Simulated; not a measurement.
# PdTi, r2SCAN: a self-consistent calculation at fixed positions

Program: an electronic-structure code (development build), plane waves with its own PAW datasets. The system is an isolated atom, molecule or cluster in a periodic box.

## Input

Lengths are in Å, energies in eV and positions fractional. Keys for the starting density, mixing and convergence are left out.

```yaml
crystal:
  lattice:
    - [13.42374, 0.0, 0.0]
    - [0.0, 13.466171, 0.0]
    - [0.0, 0.0, 14.300277]
  atoms:
    - { symbol: Pd, position: [0.425318767, 0.590834041, 0.393311499], spin: 2.0 }
    - { symbol: Ti, position: [0.574681233, 0.409165959, 0.606688501], spin: 2.0 }
kpoints:
  mp_grid: { grid: [1, 1, 1], shift: [0.0, 0.0, 0.0] }
magnetization:
  spin_polarized: true
scf:
  occupations: { method: gaussian, width: 0.0103 }
hamiltonian:
  pseudopotentials: { kind: paw }
  xc: r2scan
basis:
  ecutwfc: 500
```

## Result

- Free energy: -9481.3655 eV per cell, -4740.6828 eV per atom (its zero depends on the PAW datasets)
- Energy extrapolated to zero smearing: -9481.3655 eV per cell
- Valence electrons: 30
- k-points at the start of the run: 1
- Spin: collinear
- Total spin moment of the cell: about 2.0 μB

Electrons near each atom are the smooth valence density's integral over a sphere (radii in Å: Pd 1.40, Ti 1.40). The spheres may overlap, only waves up to 11 Å⁻¹ are summed, and the values aren't ionic charges. The spin moments are the program's own, from other spheres that don't overlap.

| Atom | Electrons | Spin moment, μB |
|---|---|---|
| Pd 1 | 17.00 | -0.14 |
| Ti 2 | 10.35 | 2.13 |

Long-wave Fourier components of the smooth valence density, as its integral over the cell times exp(-iG·r), in electrons:

| h k l | d, Å | Re | Im |
|---|---|---|---|
| 0 0 1 | 14.300 | -23.0 | -3.82 |
| 0 1 0 | 13.466 | -24.6 | 3.32 |
| 1 0 0 | 13.424 | -26.0 | -2.78 |
| 0 1 1 | 9.804 | 28.3 | 0.61 |
| 0 1 -1 | 9.804 | 9.30 | -5.80 |
| 1 0 1 | 9.787 | 12.0 | 5.57 |
| 1 0 -1 | 9.787 | 27.9 | -1.22 |
| 1 1 0 | 9.507 | 28.2 | -0.62 |
| 1 -1 0 | 9.507 | 14.4 | 5.28 |
| 1 1 1 | 7.917 | -23.4 | -3.27 |
| 1 1 -1 | 7.917 | -19.9 | 4.24 |
| 1 -1 1 | 7.917 | 3.72 | -6.04 |
| 1 -1 -1 | 7.917 | -25.8 | -2.20 |
| 0 0 2 | 7.150 | 6.30 | 5.89 |

This state isn't known to be the ground state.
